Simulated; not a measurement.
# As4Ca2Cd4, PBE: a self-consistent calculation at fixed positions

Program: an electronic-structure code (development build), plane waves with its own PAW datasets. The cell is a crystal's, with a point defect. It was generated, and needn't be a real material.

## Input

Lengths are in Å, energies in eV and positions fractional. Keys for the starting density, mixing and convergence are left out.

```yaml
crystal:
  lattice:
    - [6.713246, 3.757228, -0.195863]
    - [-2.232775, 3.748613, 0.003036]
    - [-0.162707, -0.088203, 7.426492]
  atoms:
    - { symbol: As, position: [0.144962, 0.608528, 0.241826] }
    - { symbol: As, position: [0.66238, 0.031901, 0.240817] }
    - { symbol: As, position: [0.332975, 0.994874, 0.770435] }
    - { symbol: As, position: [0.786868, 0.514749, 0.764901] }
    - { symbol: Ca, position: [0.199607, 0.480398, 0.670482] }
    - { symbol: Cd, position: [0.675373, 0.972568, 0.631877] }
    - { symbol: Cd, position: [0.343767, 0.013822, 0.383747] }
    - { symbol: Cd, position: [0.823193, 0.501651, 0.373818] }
    - { symbol: Cd, position: [0.053659, 0.013154, 0.942804] }
    - { symbol: Ca, position: [0.475661, 0.515789, 0.997887] }
kpoints:
  mp_grid: { grid: [3, 4, 3], shift: [0.5, 0.0, 0.0] }
magnetization:
  spin_polarized: false
scf:
  occupations: { method: fermi_dirac }
  lower_state_search: "off"
hamiltonian:
  pseudopotentials: { kind: paw }
  xc: pbe
basis:
  ecutwfc: 420
```

## Result

- Free energy: -56078.5516 eV per cell, -5607.8552 eV per atom (its zero depends on the PAW datasets)
- Energy extrapolated to zero smearing: -56078.5264 eV per cell
- Valence electrons: 160
- k-points at the start of the run: 19
- Spin: not polarised

Electrons near each atom are the smooth valence density's integral over a sphere (radii in Å: As 1.40, Ca 1.40, Cd 1.40). The spheres may overlap, only waves up to 11 Å⁻¹ are summed, and the values aren't ionic charges.

| Atom | Electrons |
|---|---|
| As 1 | 14.01 |
| As 2 | 14.06 |
| As 3 | 14.40 |
| As 4 | 14.12 |
| Ca 5 | 8.73 |
| Cd 6 | 18.85 |
| Cd 7 | 18.80 |
| Cd 8 | 18.76 |
| Cd 9 | 18.65 |
| Ca 10 | 8.45 |

Long-wave Fourier components of the smooth valence density, as its integral over the cell times exp(-iG·r), in electrons:

| h k l | d, Å | Re | Im |
|---|---|---|---|
| 1 0 0 | 7.683 | -1.42 | 4.25 |
| 0 0 1 | 7.419 | -12.8 | 2.28 |
| 1 0 -1 | 5.477 | 14.7 | -12.1 |
| 1 0 1 | 5.208 | 10.9 | -15.3 |
| 0 1 0 | 4.362 | 20.4 | 6.85 |
| 2 0 0 | 3.841 | -35.9 | -3.84 |
| 1 -1 0 | 3.838 | -25.5 | -18.7 |
| 0 1 1 | 3.761 | 2.56 | 8.33 |
| 0 1 -1 | 3.760 | -1.35 | -9.65 |
| 1 1 0 | 3.750 | -20.7 | -12.0 |
| 0 0 2 | 3.710 | -30.6 | 22.4 |
| 2 0 -1 | 3.484 | 35.8 | -10.3 |
| 1 -1 -1 | 3.445 | 32.2 | -18.1 |
| 1 0 -2 | 3.409 | -6.16 | -17.0 |

This state isn't known to be the ground state.
